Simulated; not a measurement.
# Pd4As4Sb4, revPBE: a self-consistent calculation at fixed positions

Program: an electronic-structure code (development build), plane waves with its own PAW datasets. The cell is a known structure type with other elements put in, then strained and with its atoms displaced. It was generated, and needn't be a real material.

## Input

Lengths are in Å, energies in eV and positions fractional. Keys for the starting density, mixing and convergence are left out.

```yaml
crystal:
  lattice:
    - [6.256283, 0.042242, 0.00424]
    - [0.042242, 6.235874, -0.007381]
    - [0.00424, -0.007381, 6.255547]
  atoms:
    - { symbol: Pd, position: [0.016046, 0.998278, 0.98137] }
    - { symbol: Pd, position: [0.49406, 0.016546, 0.509437] }
    - { symbol: Pd, position: [0.487172, 0.531172, 0.003827] }
    - { symbol: Pd, position: [0.989226, 0.483999, 0.504681] }
    - { symbol: As, position: [0.608352, 0.616723, 0.59619] }
    - { symbol: As, position: [0.87667, 0.392147, 0.11889] }
    - { symbol: As, position: [0.121265, 0.906435, 0.382518] }
    - { symbol: As, position: [0.378755, 0.114277, 0.880007] }
    - { symbol: Sb, position: [0.39102, 0.377978, 0.403565] }
    - { symbol: Sb, position: [0.113577, 0.62378, 0.887405] }
    - { symbol: Sb, position: [0.877363, 0.108578, 0.626783] }
    - { symbol: Sb, position: [0.624476, 0.890401, 0.088804] }
kpoints:
  mp_grid: { grid: [3, 3, 3], shift: [0.0, 0.0, 0.0] }
magnetization:
  spin_polarized: false
scf:
  occupations: { method: tetrahedron }
  lower_state_search: "off"
hamiltonian:
  pseudopotentials: { kind: paw }
  xc: revpbe
basis:
  ecutwfc: 420
```

## Result

- Free energy: -73318.3909 eV per cell, -6109.8659 eV per atom (its zero depends on the PAW datasets)
- Valence electrons: 192
- k-points at the start of the run: 14
- Spin: not polarised

Electrons near each atom are the smooth valence density's integral over a sphere (radii in Å: Pd 1.40, As 1.40, Sb 1.40). The spheres may overlap, only waves up to 11 Å⁻¹ are summed, and the values aren't ionic charges.

| Atom | Electrons |
|---|---|
| Pd 1 | 17.63 |
| Pd 2 | 17.58 |
| Pd 3 | 17.49 |
| Pd 4 | 17.44 |
| As 5 | 14.17 |
| As 6 | 14.04 |
| As 7 | 14.06 |
| As 8 | 14.20 |
| Sb 9 | 13.35 |
| Sb 10 | 13.30 |
| Sb 11 | 13.32 |
| Sb 12 | 13.27 |

Long-wave Fourier components of the smooth valence density, as its integral over the cell times exp(-iG·r), in electrons:

| h k l | d, Å | Re | Im |
|---|---|---|---|
| 1 0 0 | 6.256 | -1.02 | -1.67 |
| 0 0 1 | 6.255 | -0.30 | 5.01 |
| 0 1 0 | 6.235 | 2.60 | -0.63 |
| 1 1 0 | 4.447 | 0.85 | -6.57 |
| 1 0 1 | 4.426 | 3.30 | -2.49 |
| 0 1 -1 | 4.421 | 2.04 | 2.19 |
| 1 0 -1 | 4.420 | 1.31 | -0.55 |
| 0 1 1 | 4.411 | 1.39 | 10.8 |
| 1 -1 0 | 4.387 | 1.28 | -2.85 |
| 1 1 -1 | 3.625 | 19.5 | 1.97 |
| 1 1 1 | 3.623 | 13.3 | -1.52 |
| 1 -1 1 | 3.596 | 12.0 | 4.63 |
| 1 -1 -1 | 3.587 | 16.6 | 3.24 |
| 2 0 0 | 3.128 | 54.4 | 2.18 |

This state isn't known to be the ground state.
